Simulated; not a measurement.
# Li4H4Rh, PBE: a self-consistent calculation at fixed positions

Program: an electronic-structure code (development build), plane waves with its own PAW datasets. The cell is strained, with displaced atoms. It was generated, and needn't be a real material.

## Input

Lengths are in Å, energies in eV and positions fractional. Keys for the starting density, mixing and convergence are left out.

```yaml
crystal:
  lattice:
    - [0.024319, -0.033884, 4.328269]
    - [3.164511, -3.229625, 2.208979]
    - [3.161605, 3.251038, -2.171505]
  atoms:
    - { symbol: Li, position: [0.20812, 0.212309, 0.591389] }
    - { symbol: Li, position: [0.357172, 0.41236, 0.172509] }
    - { symbol: Li, position: [0.811139, 0.79854, 0.403596] }
    - { symbol: Li, position: [0.585384, 0.598876, 0.786986] }
    - { symbol: H, position: [0.287063, 0.803958, 0.398877] }
    - { symbol: H, position: [0.071216, 0.645415, 0.848999] }
    - { symbol: H, position: [0.715362, 0.248118, 0.67393] }
    - { symbol: H, position: [0.935639, 0.365157, 0.225929] }
    - { symbol: Rh, position: [0.027586, 0.008876, 0.96041] }
kpoints:
  mp_grid: { grid: [5, 4, 4], shift: [0.5, 0.0, 0.0] }
magnetization:
  spin_polarized: false
scf:
  occupations: { method: fermi_dirac }
  lower_state_search: "off"
hamiltonian:
  pseudopotentials: { kind: paw }
  xc: pbe
basis:
  ecutwfc: 420
```

## Result

- Free energy: -7287.5641 eV per cell, -809.7293 eV per atom (its zero depends on the PAW datasets)
- Energy extrapolated to zero smearing: -7287.5306 eV per cell
- Valence electrons: 33
- k-points at the start of the run: 42
- Spin: not polarised

Electrons near each atom are the smooth valence density's integral over a sphere (radii in Å: Li 1.40, H 0.66, Rh 1.40). The spheres may overlap, only waves up to 11 Å⁻¹ are summed, and the values aren't ionic charges.

| Atom | Electrons |
|---|---|
| Li 1 | 2.80 |
| Li 2 | 2.79 |
| Li 3 | 2.70 |
| Li 4 | 2.92 |
| H 5 | 0.61 |
| H 6 | 0.67 |
| H 7 | 0.69 |
| H 8 | 0.63 |
| Rh 9 | 16.23 |

Long-wave Fourier components of the smooth valence density, as its integral over the cell times exp(-iG·r), in electrons:

| h k l | d, Å | Re | Im |
|---|---|---|---|
| 0 0 1 | 4.530 | 10.7 | 3.70 |
| 0 1 0 | 4.500 | 10.4 | -0.67 |
| 1 1 -1 | 3.620 | 9.81 | -5.68 |
| 1 1 0 | 3.591 | 10.6 | -2.54 |
| 1 0 0 | 3.567 | 11.3 | -2.78 |
| 1 0 -1 | 3.553 | 10.5 | -4.33 |
| 0 1 -1 | 3.223 | 8.18 | -3.44 |
| 0 1 1 | 3.163 | 8.58 | 1.90 |
| 1 2 -1 | 2.410 | 11.6 | -4.93 |
| 1 1 -2 | 2.408 | 4.56 | -5.23 |
| 1 2 0 | 2.389 | 6.56 | -2.03 |
| 1 0 1 | 2.388 | 6.62 | -0.31 |
| 1 1 1 | 2.382 | 12.8 | 1.59 |
| 1 0 -2 | 2.375 | 11.1 | -6.68 |

This state isn't known to be the ground state.
